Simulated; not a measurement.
# Pd4Sb4Ag4, r2SCAN with spin-orbit coupling: a self-consistent calculation at fixed positions

Program: an electronic-structure code (development build), plane waves with its own PAW datasets. The cell is a known structure type with other elements put in, then strained and with its atoms displaced. It was generated, and needn't be a real material.

## Input

Lengths are in Å, energies in eV and positions fractional. Keys for the starting density, mixing and convergence are left out.

```yaml
crystal:
  lattice:
    - [6.03266, 0.045038, 0.071836]
    - [0.045038, 6.060526, 0.081733]
    - [0.071836, 0.081733, 6.233855]
  atoms:
    - { symbol: Pd, position: [0.987379, 0.999766, 0.003878] }
    - { symbol: Pd, position: [0.491893, 3.5e-05, 0.499716] }
    - { symbol: Pd, position: [0.495867, 0.494667, 0.014161] }
    - { symbol: Pd, position: [0.002863, 0.486975, 0.499205] }
    - { symbol: Sb, position: [0.631201, 0.632816, 0.636194] }
    - { symbol: Sb, position: [0.869153, 0.367139, 0.137023] }
    - { symbol: Sb, position: [0.127945, 0.870854, 0.36537] }
    - { symbol: Sb, position: [0.375864, 0.134628, 0.872582] }
    - { symbol: Ag, position: [0.371999, 0.384297, 0.36952] }
    - { symbol: Ag, position: [0.126469, 0.621916, 0.881169] }
    - { symbol: Ag, position: [0.875437, 0.131514, 0.627436] }
    - { symbol: Ag, position: [0.631482, 0.873476, 0.125829] }
kpoints:
  mp_grid: { grid: [3, 3, 3], shift: [0.0, 0.0, 0.0] }
magnetization:
  noncollinear: true
  spin_orbit: true
scf:
  occupations: { method: fermi_dirac }
hamiltonian:
  pseudopotentials: { kind: paw_fr }
  xc: r2scan
basis:
  ecutwfc: 500
```

## Result

- Free energy: -84248.4873 eV per cell, -7020.7073 eV per atom (its zero depends on the PAW datasets)
- Energy extrapolated to zero smearing: -84248.3631 eV per cell
- Valence electrons: 208
- k-points at the start of the run: 14
- Spin: spinor wavefunctions, with every site's spin moment under 0.01 μB

Electrons near each atom are the smooth valence density's integral over a sphere (radii in Å: Pd 1.40, Sb 1.40, Ag 1.40). The spheres may overlap, only waves up to 11 Å⁻¹ are summed, and the values aren't ionic charges.

| Atom | Electrons |
|---|---|
| Pd 1 | 17.79 |
| Pd 2 | 17.70 |
| Pd 3 | 17.81 |
| Pd 4 | 17.79 |
| Sb 5 | 13.22 |
| Sb 6 | 13.29 |
| Sb 7 | 13.24 |
| Sb 8 | 13.23 |
| Ag 9 | 18.35 |
| Ag 10 | 18.23 |
| Ag 11 | 18.28 |
| Ag 12 | 18.31 |

Long-wave Fourier components of the smooth valence density, as its integral over the cell times exp(-iG·r), in electrons:

| h k l | d, Å | Re | Im |
|---|---|---|---|
| 0 0 1 | 6.231 | 1.31 | -3.15 |
| 0 1 0 | 6.059 | -1.35 | -2.02 |
| 1 0 0 | 6.031 | 0.43 | 0.41 |
| 0 1 1 | 4.402 | 0.82 | 10.2 |
| 1 0 1 | 4.385 | -1.27 | 9.58 |
| 1 1 0 | 4.305 | 0.41 | 9.31 |
| 0 1 -1 | 4.288 | -0.57 | 7.67 |
| 1 0 -1 | 4.284 | 0.28 | -6.57 |
| 1 -1 0 | 4.244 | 0.30 | 11.8 |
| 1 1 1 | 3.602 | 20.9 | 7.42 |
| 1 -1 -1 | 3.511 | 20.6 | 5.73 |
| 1 -1 1 | 3.504 | 20.8 | -6.48 |
| 1 1 -1 | 3.485 | 18.3 | 3.09 |
| 0 0 2 | 3.115 | 43.6 | -2.52 |

This state isn't known to be the ground state.
